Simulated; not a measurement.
# ReK2Cl5Br, revPBE: a self-consistent calculation at fixed positions

Program: an electronic-structure code (development build), plane waves with its own PAW datasets. The cell is a crystal's, with a point defect. It was generated, and needn't be a real material.

## Input

Lengths are in Å, energies in eV and positions fractional. Keys for the starting density, mixing and convergence are left out.

```yaml
crystal:
  lattice:
    - [0.010894, 5.074704, 4.958908]
    - [5.067293, -0.018982, 4.988784]
    - [5.060726, 5.098013, -0.012416]
  atoms:
    - { symbol: Re, position: [0.00172, 0.991168, 0.003155] }
    - { symbol: K, position: [0.248432, 0.257559, 0.252919] }
    - { symbol: K, position: [0.745452, 0.761227, 0.745594] }
    - { symbol: Cl, position: [0.760421, 0.241162, 0.247523] }
    - { symbol: Cl, position: [0.236558, 0.755131, 0.237397] }
    - { symbol: Cl, position: [0.241053, 0.7609, 0.761712] }
    - { symbol: Br, position: [0.759595, 0.252711, 0.751703] }
    - { symbol: Cl, position: [0.234374, 0.239066, 0.771157] }
    - { symbol: Cl, position: [0.765075, 0.750902, 0.244582] }
kpoints:
  mp_grid: { grid: [3, 3, 3], shift: [0.5, 0.0, 0.0] }
magnetization:
  spin_polarized: false
scf:
  occupations: { method: fermi_dirac }
  lower_state_search: "off"
hamiltonian:
  pseudopotentials: { kind: paw }
  xc: revpbe
total_charge: -1
basis:
  ecutwfc: 420
```

## Result

- Free energy: -22163.2837 eV per cell, -2462.5871 eV per atom (its zero depends on the PAW datasets)
- Energy extrapolated to zero smearing: -22163.1310 eV per cell
- Valence electrons: 76
- k-points at the start of the run: 14
- Spin: not polarised

Electrons near each atom are the smooth valence density's integral over a sphere (radii in Å: Re 1.40, K 1.40, Cl 1.28, Br 1.40). The spheres may overlap, only waves up to 11 Å⁻¹ are summed, and the values aren't ionic charges.

| Atom | Electrons |
|---|---|
| Re 1 | 13.66 |
| K 2 | 7.80 |
| K 3 | 7.80 |
| Cl 4 | 6.26 |
| Cl 5 | 6.30 |
| Cl 6 | 6.30 |
| Br 7 | 6.20 |
| Cl 8 | 6.30 |
| Cl 9 | 6.30 |

Long-wave Fourier components of the smooth valence density, as its integral over the cell times exp(-iG·r), in electrons:

| h k l | d, Å | Re | Im |
|---|---|---|---|
| 0 1 0 | 5.846 | 13.9 | 0.96 |
| 0 0 1 | 5.836 | 14.2 | -0.61 |
| 1 1 1 | 5.816 | 15.2 | -0.03 |
| 1 0 0 | 5.800 | 15.0 | -0.42 |
| 1 0 1 | 5.096 | 9.60 | -2.14 |
| 0 1 1 | 5.059 | 8.80 | 1.50 |
| 1 1 0 | 4.980 | 8.76 | 0.49 |
| 1 1 2 | 3.592 | 13.0 | -0.78 |
| 1 -1 0 | 3.588 | 12.9 | -0.33 |
| 0 1 -1 | 3.577 | 12.9 | -0.03 |
| 1 2 1 | 3.555 | 11.7 | 0.01 |
| 2 1 1 | 3.547 | 13.1 | -0.65 |
| 1 0 -1 | 3.543 | 11.9 | -0.56 |
| 1 -1 1 | 3.072 | 7.81 | -0.22 |

This state isn't known to be the ground state.
